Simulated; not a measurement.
# Ca4Au4S8, a composed functional: a self-consistent calculation at fixed positions

Program: an electronic-structure code (development build), plane waves with its own PAW datasets. The cell is a known structure type with other elements put in, then strained and with its atoms displaced. It was generated, and needn't be a real material.

## Input

Lengths are in Å, energies in eV and positions fractional. Keys for the starting density, mixing and convergence are left out.

```yaml
crystal:
  lattice:
    - [6.797985, 0.027708, -0.054698]
    - [0.03053, 7.388777, 0.062827]
    - [-1.131941, 0.054656, 6.991586]
  atoms:
    - { symbol: Ca, position: [0.810242, 0.05029, 0.189959] }
    - { symbol: Ca, position: [0.193186, 0.533127, 0.29352] }
    - { symbol: Ca, position: [0.193387, 0.960696, 0.796143] }
    - { symbol: Ca, position: [0.816118, 0.454353, 0.689926] }
    - { symbol: Au, position: [0.405743, 0.153418, 0.433244] }
    - { symbol: Au, position: [0.599035, 0.650739, 0.049115] }
    - { symbol: Au, position: [0.591937, 0.843908, 0.582597] }
    - { symbol: Au, position: [0.424271, 0.347557, 0.946929] }
    - { symbol: S, position: [0.425938, 0.615845, 0.729467] }
    - { symbol: S, position: [0.577093, 0.107342, 0.785872] }
    - { symbol: S, position: [0.584986, 0.370529, 0.283328] }
    - { symbol: S, position: [0.41532, 0.868446, 0.222303] }
    - { symbol: S, position: [0.071286, 0.229626, 0.489993] }
    - { symbol: S, position: [0.940588, 0.726635, 0.999871] }
    - { symbol: S, position: [0.912253, 0.779186, 0.515441] }
    - { symbol: S, position: [0.075012, 0.293627, 0.996948] }
kpoints:
  mp_grid: { grid: [3, 3, 3], shift: [0.5, 0.5, 0.5] }
magnetization:
  spin_polarized: false
scf:
  occupations: { method: gaussian, width: 0.0285 }
  lower_state_search: "off"
hamiltonian:
  pseudopotentials: { kind: paw }
  xc: { exchange: r2scan, correlation: pbe }
basis:
  ecutwfc: 500
```

## Result

- Free energy: -67195.1469 eV per cell, -4199.6967 eV per atom (its zero depends on the PAW datasets)
- Energy extrapolated to zero smearing: -67195.1425 eV per cell
- Valence electrons: 164
- k-points at the start of the run: 14
- Spin: not polarised

Electrons near each atom are the smooth valence density's integral over a sphere (radii in Å: Ca 1.40, Au 1.40, S 1.32). The spheres may overlap, only waves up to 11 Å⁻¹ are summed, and the values aren't ionic charges.

| Atom | Electrons |
|---|---|
| Ca 1 | 8.33 |
| Ca 2 | 8.38 |
| Ca 3 | 8.34 |
| Ca 4 | 8.36 |
| Au 5 | 17.93 |
| Au 6 | 17.94 |
| Au 7 | 18.00 |
| Au 8 | 17.97 |
| S 9 | 5.49 |
| S 10 | 5.43 |
| S 11 | 5.45 |
| S 12 | 5.32 |
| S 13 | 5.38 |
| S 14 | 5.33 |
| S 15 | 5.38 |
| S 16 | 5.36 |

Long-wave Fourier components of the smooth valence density, as its integral over the cell times exp(-iG·r), in electrons:

| h k l | d, Å | Re | Im |
|---|---|---|---|
| 0 1 0 | 7.388 | -1.15 | -0.87 |
| 0 0 1 | 6.981 | 2.51 | 2.15 |
| 1 0 0 | 6.702 | -44.2 | 1.74 |
| 1 0 -1 | 5.300 | 1.06 | 3.21 |
| 0 1 1 | 5.118 | -29.6 | 2.37 |
| 0 1 -1 | 5.032 | -19.6 | -0.46 |
| 1 1 0 | 4.991 | -22.5 | -0.74 |
| 1 -1 0 | 4.937 | 22.0 | -0.88 |
| 1 0 1 | 4.474 | -4.78 | -0.23 |
| 1 -1 -1 | 4.315 | 14.6 | -0.77 |
| 1 1 -1 | 4.297 | 12.0 | 3.09 |
| 1 1 1 | 3.858 | 37.6 | 0.11 |
| 1 -1 1 | 3.796 | 31.3 | 0.08 |
| 0 2 0 | 3.694 | -9.16 | 1.19 |

This state isn't known to be the ground state.
